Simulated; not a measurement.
# RePt, PBE: a self-consistent calculation at fixed positions

Program: an electronic-structure code (development build), plane waves with its own PAW datasets. The cell is a known structure type with other elements put in, then strained and with its atoms displaced. It was generated, and needn't be a real material.

## Input

Lengths are in Å, energies in eV and positions fractional. Keys for the starting density, mixing and convergence are left out.

```yaml
crystal:
  lattice:
    - [3.143022, 0.078196, -0.037948]
    - [0.078196, 3.10401, 0.064453]
    - [-0.037948, 0.064453, 3.16133]
  atoms:
    - { symbol: Re, position: [0.976056, 0.003567, 0.967306] }
    - { symbol: Pt, position: [0.529117, 0.500972, 0.532559] }
kpoints:
  mp_grid: { grid: [6, 6, 6], shift: [0.5, 0.5, 0.5] }
magnetization:
  spin_polarized: false
scf:
  occupations: { method: fermi_dirac }
  lower_state_search: "off"
hamiltonian:
  pseudopotentials: { kind: paw }
  xc: pbe
basis:
  ecutwfc: 420
```

## Result

- Free energy: -23389.8443 eV per cell, -11694.9222 eV per atom (its zero depends on the PAW datasets)
- Energy extrapolated to zero smearing: -23389.8006 eV per cell
- Valence electrons: 33
- k-points at the start of the run: 108
- Spin: not polarised

Electrons near each atom are the smooth valence density's integral over a sphere (radii in Å: Re 1.40, Pt 1.40). The spheres may overlap, only waves up to 11 Å⁻¹ are summed, and the values aren't ionic charges.

| Atom | Electrons |
|---|---|
| Re 1 | 13.71 |
| Pt 2 | 17.36 |

Long-wave Fourier components of the smooth valence density, as its integral over the cell times exp(-iG·r), in electrons:

| h k l | d, Å | Re | Im |
|---|---|---|---|
| 0 0 1 | 3.159 | -2.66 | 4.11 |
| 1 0 0 | 3.139 | -2.61 | 3.38 |
| 0 1 0 | 3.099 | -2.70 | -0.12 |
| 1 1 0 | 2.264 | 13.2 | -0.74 |
| 0 1 1 | 2.260 | 13.0 | -0.60 |
| 1 0 -1 | 2.256 | 13.3 | -0.14 |
| 1 0 1 | 2.199 | 11.9 | -0.95 |
| 0 1 -1 | 2.167 | 12.2 | 0.26 |
| 1 -1 0 | 2.151 | 12.1 | -0.38 |
| 1 1 1 | 1.851 | -1.38 | 3.38 |
| 1 1 -1 | 1.829 | -1.57 | -0.39 |
| 1 -1 -1 | 1.818 | -1.54 | -0.25 |
| 1 -1 1 | 1.741 | -1.30 | 3.02 |
| 0 0 2 | 1.579 | 5.96 | -0.49 |

This state isn't known to be the ground state.
